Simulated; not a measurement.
# Mg4RhSi2, a composed functional: a self-consistent calculation at fixed positions

Program: an electronic-structure code (development build), plane waves with its own PAW datasets. The cell is a crystal's, with a point defect. It was generated, and needn't be a real material.

## Input

Lengths are in Å, energies in eV and positions fractional. Keys for the starting density, mixing and convergence are left out.

```yaml
crystal:
  lattice:
    - [2.22099, 3.778158, -0.052066]
    - [-1.998285, 3.649579, -0.08536]
    - [0.066854, -0.159321, 8.32197]
  atoms:
    - { symbol: Mg, position: [0.3535, 0.315138, 0.610763] }
    - { symbol: Mg, position: [0.653405, 0.615849, 0.094939] }
    - { symbol: Mg, position: [0.301652, 0.420619, 0.96235] }
    - { symbol: Mg, position: [0.705527, 0.651861, 0.389213] }
    - { symbol: Rh, position: [0.368181, 0.338935, 0.299585] }
    - { symbol: Si, position: [0.022645, 0.971791, 0.267259] }
    - { symbol: Si, position: [0.957763, 0.95551, 0.737596] }
kpoints:
  mp_grid: { grid: [5, 5, 2], shift: [0.0, 0.5, 0.5] }
magnetization:
  spin_polarized: false
scf:
  occupations: { method: fermi_dirac }
  lower_state_search: "off"
hamiltonian:
  pseudopotentials: { kind: paw }
  xc: { exchange: slater, correlation: lyp }
basis:
  ecutwfc: 420
```

## Result

- Free energy: -14975.7228 eV per cell, -2139.3890 eV per atom (its zero depends on the PAW datasets)
- Energy extrapolated to zero smearing: -14975.6849 eV per cell
- Valence electrons: 65
- k-points at the start of the run: 25
- Spin: not polarised

Electrons near each atom are the smooth valence density's integral over a sphere (radii in Å: Mg 1.40, Rh 1.40, Si 1.40). The spheres may overlap, only waves up to 11 Å⁻¹ are summed, and the values aren't ionic charges.

| Atom | Electrons |
|---|---|
| Mg 1 | 9.19 |
| Mg 2 | 9.19 |
| Mg 3 | 9.06 |
| Mg 4 | 9.45 |
| Rh 5 | 16.62 |
| Si 6 | 3.58 |
| Si 7 | 3.04 |

Long-wave Fourier components of the smooth valence density, as its integral over the cell times exp(-iG·r), in electrons:

| h k l | d, Å | Re | Im |
|---|---|---|---|
| 0 0 1 | 8.317 | -3.08 | -18.2 |
| 0 0 2 | 4.158 | -1.94 | 4.13 |
| 1 0 0 | 3.763 | -18.9 | -8.75 |
| 1 1 0 | 3.707 | -10.9 | 13.7 |
| 0 1 0 | 3.571 | -23.3 | -8.96 |
| 1 1 -1 | 3.435 | 8.89 | -6.81 |
| 1 0 -1 | 3.433 | -3.24 | -7.96 |
| 1 0 1 | 3.423 | 6.09 | 7.79 |
| 1 1 1 | 3.338 | 1.35 | 0.55 |
| 0 1 -1 | 3.322 | -5.98 | -4.12 |
| 0 1 1 | 3.242 | -1.30 | 12.3 |
| 1 1 -2 | 2.821 | 1.76 | -2.46 |
| 1 0 -2 | 2.795 | -1.11 | 1.33 |
| 1 0 2 | 2.785 | 0.20 | 3.27 |

This state isn't known to be the ground state.
